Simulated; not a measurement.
# BiYbSb2O4, r2SCAN: a self-consistent calculation at fixed positions

Program: an electronic-structure code (development build), plane waves with its own PAW datasets. The cell is a known structure type with other elements put in, at an estimated volume. It was generated, and needn't be a real material.

## Input

Lengths are in Å, energies in eV and positions fractional. Keys for the starting density, mixing and convergence are left out.

```yaml
crystal:
  lattice:
    - [3.679897, 0.0, 0.0]
    - [0.0, 3.679897, 0.0]
    - [0.0, 0.0, 9.067265]
  atoms:
    - { symbol: Bi, position: [0.0, 0.0, 0.5] }
    - { symbol: Yb, position: [0.0, 0.0, 0.0] }
    - { symbol: Sb, position: [0.5, 0.5, 0.7429] }
    - { symbol: Sb, position: [0.5, 0.5, 0.2571] }
    - { symbol: O, position: [0.5, 0.0, 0.862] }
    - { symbol: O, position: [0.0, 0.5, 0.862] }
    - { symbol: O, position: [0.5, 0.0, 0.138] }
    - { symbol: O, position: [0.0, 0.5, 0.138] }
kpoints:
  mp_grid: { grid: [5, 5, 2], shift: [0.5, 0.5, 0.5] }
magnetization:
  spin_polarized: false
scf:
  occupations: { method: fermi_dirac }
  lower_state_search: standard
hamiltonian:
  pseudopotentials: { kind: paw }
  xc: r2scan
basis:
  ecutwfc: 500
```

## Result

- Free energy: -41491.6049 eV per cell, -5186.4506 eV per atom (its zero depends on the PAW datasets)
- Energy extrapolated to zero smearing: -41491.4745 eV per cell
- Valence electrons: 93
- k-points at the start of the run: 6
- Spin: not polarised

Electrons near each atom are the smooth valence density's integral over a sphere (radii in Å: Bi 1.40, Yb 1.40, Sb 1.40, O 0.95). The spheres may overlap, only waves up to 11 Å⁻¹ are summed, and the values aren't ionic charges.

| Atom | Electrons |
|---|---|
| Bi 1 | 12.81 |
| Yb 2 | 22.46 |
| Sb 3 | 13.12 |
| Sb 4 | 13.12 |
| O 5 | 5.81 |
| O 6 | 5.81 |
| O 7 | 5.81 |
| O 8 | 5.81 |

Long-wave Fourier components of the smooth valence density, as its integral over the cell times exp(-iG·r), in electrons:

| h k l | d, Å | Re | Im |
|---|---|---|---|
| 0 0 1 | 9.067 | 22.8 | 0.00 |
| 0 0 2 | 4.534 | 4.66 | 0.00 |
| 0 1 0 | 3.680 | 7.65 | 0.00 |
| 1 0 0 | 3.680 | 7.65 | 0.00 |
| 0 1 1 | 3.410 | 9.71 | 0.00 |
| 0 1 -1 | 3.410 | 9.71 | 0.00 |
| 1 0 1 | 3.410 | 9.71 | 0.00 |
| 1 0 -1 | 3.410 | 9.71 | 0.00 |
| 0 0 3 | 3.022 | -4.32 | 0.00 |
| 0 1 2 | 2.857 | 40.2 | 0.00 |
| 0 1 -2 | 2.857 | 40.2 | 0.00 |
| 1 0 2 | 2.857 | 40.2 | 0.00 |
| 1 0 -2 | 2.857 | 40.2 | 0.00 |
| 1 1 0 | 2.602 | 20.8 | 0.00 |

This state isn't known to be the ground state.
